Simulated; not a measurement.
# Cl2N2Zr2, r2SCANh: a self-consistent calculation at fixed positions

Program: an electronic-structure code (development build), plane waves with its own PAW datasets. The cell is strained, with displaced atoms. It was generated, and needn't be a real material.

## Input

Lengths are in Å, energies in eV and positions fractional. Keys for the starting density, mixing and convergence are left out.

```yaml
crystal:
  lattice:
    - [1.649309, 3.111724, 0.016137]
    - [-1.829093, 3.215523, -0.021557]
    - [0.156403, -2.117092, 8.669547]
  atoms:
    - { symbol: Cl, position: [0.407167, 0.375209, 0.158951] }
    - { symbol: Cl, position: [0.638007, 0.588452, 0.842286] }
    - { symbol: "N", position: [0.22355, 0.167371, 0.610707] }
    - { symbol: "N", position: [0.787165, 0.80792, 0.391129] }
    - { symbol: Zr, position: [0.065195, 0.136976, 0.359743] }
    - { symbol: Zr, position: [0.878905, 0.868159, 0.626345] }
kpoints:
  mp_grid: { grid: [4, 4, 1], shift: [0, 0, 0] }
magnetization:
  spin_polarized: false
scf:
  occupations: { method: fermi_dirac }
hamiltonian:
  pseudopotentials: { kind: paw }
  xc: r2scanh
basis:
  ecutwfc: 500
```

## Result

The hybrid ran on the mesh above. Its free energy and density were then corrected to a 6×6×2 mesh, by adding the change that an r2SCAN run showed between the two meshes.

- Free energy: -11336.9270 eV per cell, -1889.4878 eV per atom (its zero depends on the PAW datasets)
- Valence electrons: 48
- k-points at the start of the run: 10
- Spin: not polarised

Electrons near each atom are the smooth valence density's integral over a sphere (radii in Å: Cl 1.28, N 1.02, Zr 1.40). The spheres may overlap, only waves up to 11 Å⁻¹ are summed, and the values aren't ionic charges.

| Atom | Electrons |
|---|---|
| Cl 1 | 6.32 |
| Cl 2 | 6.28 |
| N 3 | 5.21 |
| N 4 | 5.24 |
| Zr 5 | 10.47 |
| Zr 6 | 10.64 |

Long-wave Fourier components of the smooth valence density, as the integral over the cell of the density times exp(-iG·r), in electrons:

| h k l | d, Å | Re | Im |
|---|---|---|---|
| 0 0 1 | 8.666 | -14.7 | -0.56 |
| 0 0 2 | 4.333 | -4.12 | -0.08 |
| 1 1 -1 | 3.137 | 4.18 | 1.11 |
| 0 1 0 | 3.092 | 5.51 | -0.51 |
| 1 1 0 | 3.070 | -2.91 | -0.02 |
| 0 1 -1 | 3.049 | -4.60 | -0.56 |
| 1 0 0 | 2.959 | 5.81 | 2.39 |
| 0 0 3 | 2.889 | 5.66 | 1.27 |
| 1 0 -1 | 2.886 | -6.13 | -0.20 |
| 1 1 -2 | 2.842 | -14.4 | -0.52 |
| 0 1 1 | 2.792 | -15.2 | -0.84 |
| 1 0 1 | 2.722 | -12.6 | -1.47 |
| 0 1 -2 | 2.700 | 3.32 | 2.12 |
| 1 1 1 | 2.699 | 3.74 | -1.69 |

This state isn't known to be the ground state.
